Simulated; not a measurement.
# Nb2Cl, r2SCAN: a self-consistent calculation at fixed positions

Program: an electronic-structure code (development build), plane waves with its own PAW datasets. The cell is a known structure type with other elements put in, at an estimated volume. It was generated, and needn't be a real material.

## Input

Lengths are in Å, energies in eV and positions fractional. Keys for the starting density, mixing and convergence are left out.

```yaml
crystal:
  lattice:
    - [3.54800285, 0.0, 0.0]
    - [-1.77400143, 3.07266283, 0.0]
    - [0.0, 0.0, 5.65048559]
  atoms:
    - { symbol: Nb, position: [0.3333, 0.6667, 0.25201] }
    - { symbol: Nb, position: [0.6667, 0.3333, 0.74799] }
    - { symbol: Cl, position: [0.0, 0.0, 0.0] }
kpoints:
  mp_grid: { grid: [6, 6, 3], shift: [0.0, 0.0, 0.5] }
magnetization:
  spin_polarized: false
scf:
  occupations: { method: fermi_dirac }
  lower_state_search: "off"
hamiltonian:
  pseudopotentials: { kind: paw }
  xc: r2scan
basis:
  ecutwfc: 500
```

## Result

- Free energy: -10208.7036 eV per cell, -3402.9012 eV per atom (its zero depends on the PAW datasets)
- Energy extrapolated to zero smearing: -10208.6400 eV per cell
- Valence electrons: 33
- k-points at the start of the run: 34
- Spin: not polarised

Electrons near each atom are the smooth valence density's integral over a sphere (radii in Å: Nb 1.40, Cl 1.28). The spheres may overlap, only waves up to 11 Å⁻¹ are summed, and the values aren't ionic charges.

| Atom | Electrons |
|---|---|
| Nb 1 | 11.15 |
| Nb 2 | 11.15 |
| Cl 3 | 6.69 |

Long-wave Fourier components of the smooth valence density, as its integral over the cell times exp(-iG·r), in electrons:

| h k l | d, Å | Re | Im |
|---|---|---|---|
| 0 0 1 | 5.651 | 5.23 | 0.00 |
| 0 1 0 | 3.073 | -3.42 | 0.00 |
| 1 0 0 | 3.073 | -3.42 | 0.00 |
| 1 -1 0 | 3.073 | -3.42 | 0.00 |
| 0 0 2 | 2.825 | -9.29 | 0.00 |
| 0 1 1 | 2.699 | 13.2 | 0.00 |
| 0 1 -1 | 2.699 | -7.29 | 0.00 |
| 1 0 1 | 2.699 | -7.29 | 0.00 |
| 1 0 -1 | 2.699 | 13.2 | 0.00 |
| 1 -1 1 | 2.699 | 13.2 | 0.00 |
| 1 -1 -1 | 2.699 | -7.28 | 0.00 |
| 0 1 2 | 2.080 | 5.62 | 0.00 |
| 0 1 -2 | 2.080 | 5.65 | 0.00 |
| 1 0 2 | 2.080 | 5.65 | 0.00 |

This state isn't known to be the ground state.
